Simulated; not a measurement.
# Li2CuO2, HSE06: a self-consistent calculation at fixed positions

Program: an electronic-structure code (development build), plane waves with its own PAW datasets. The cell is a known structure type with other elements put in, at an estimated volume. It was generated, and needn't be a real material.

## Input

Lengths are in Å, energies in eV and positions fractional. Keys for the starting density, mixing and convergence are left out.

```yaml
crystal:
  lattice:
    - [1.58548626, 2.74614081, 0.0]
    - [-1.58548626, 2.74614081, 0.0]
    - [0.0, 0.0, 5.26311853]
  atoms:
    - { symbol: Li, position: [0.6667, 0.6666, 0.391], spin: 0.0 }
    - { symbol: Li, position: [0.3333, 0.3334, 0.609], spin: 0.0 }
    - { symbol: Cu, position: [0.0, 0.0, 0.0], spin: 1.0 }
    - { symbol: O, position: [0.3333, 0.3334, 0.249], spin: 0.0 }
    - { symbol: O, position: [0.6667, 0.6666, 0.751], spin: 0.0 }
kpoints:
  mp_grid: { grid: [7, 7, 4], shift: [0, 0, 0] }
magnetization:
  spin_polarized: true
scf:
  occupations: { method: fermi_dirac }
hamiltonian:
  pseudopotentials: { kind: paw }
  xc: hse06
basis:
  ecutwfc: 420
```

## Result

- Free energy: -8169.1586 eV per cell, -1633.8317 eV per atom (its zero depends on the PAW datasets)
- Energy extrapolated to zero smearing: -8169.1586 eV per cell
- Valence electrons: 37
- k-points at the start of the run: 60
- Spin: collinear
- Total spin moment of the cell: about 1.0 μB

Electrons near each atom are the smooth valence density's integral over a sphere (radii in Å: Li 1.40, Cu 1.40, O 0.95). The spheres may overlap, only waves up to 11 Å⁻¹ are summed, and the values aren't ionic charges. The spin moments are the program's own, from other spheres that don't overlap.

| Atom | Electrons | Spin moment, μB |
|---|---|---|
| Li 1 | 3.96 | 0.00 |
| Li 2 | 3.96 | 0.00 |
| Cu 3 | 18.18 | 0.78 |
| O 4 | 5.69 | 0.11 |
| O 5 | 5.69 | 0.11 |

Long-wave Fourier components of the smooth valence density, as its integral over the cell times exp(-iG·r), in electrons:

| h k l | d, Å | Re | Im |
|---|---|---|---|
| 0 0 1 | 5.263 | 13.4 | 0.00 |
| 0 1 0 | 2.746 | 7.74 | 0.00 |
| 1 0 0 | 2.746 | 7.73 | 0.00 |
| 1 1 0 | 2.746 | 7.73 | 0.00 |
| 0 0 2 | 2.632 | 5.93 | 0.00 |
| 0 1 1 | 2.435 | 9.50 | 0.00 |
| 0 1 -1 | 2.435 | 19.2 | 0.00 |
| 1 1 1 | 2.435 | 19.1 | 0.00 |
| 1 1 -1 | 2.435 | 9.50 | 0.00 |
| 1 0 1 | 2.435 | 9.50 | 0.00 |
| 1 0 -1 | 2.435 | 19.1 | 0.00 |
| 0 1 2 | 1.900 | 10.8 | 0.00 |
| 0 1 -2 | 1.900 | 16.0 | 0.00 |
| 1 0 2 | 1.900 | 10.9 | 0.00 |

This state isn't known to be the ground state.
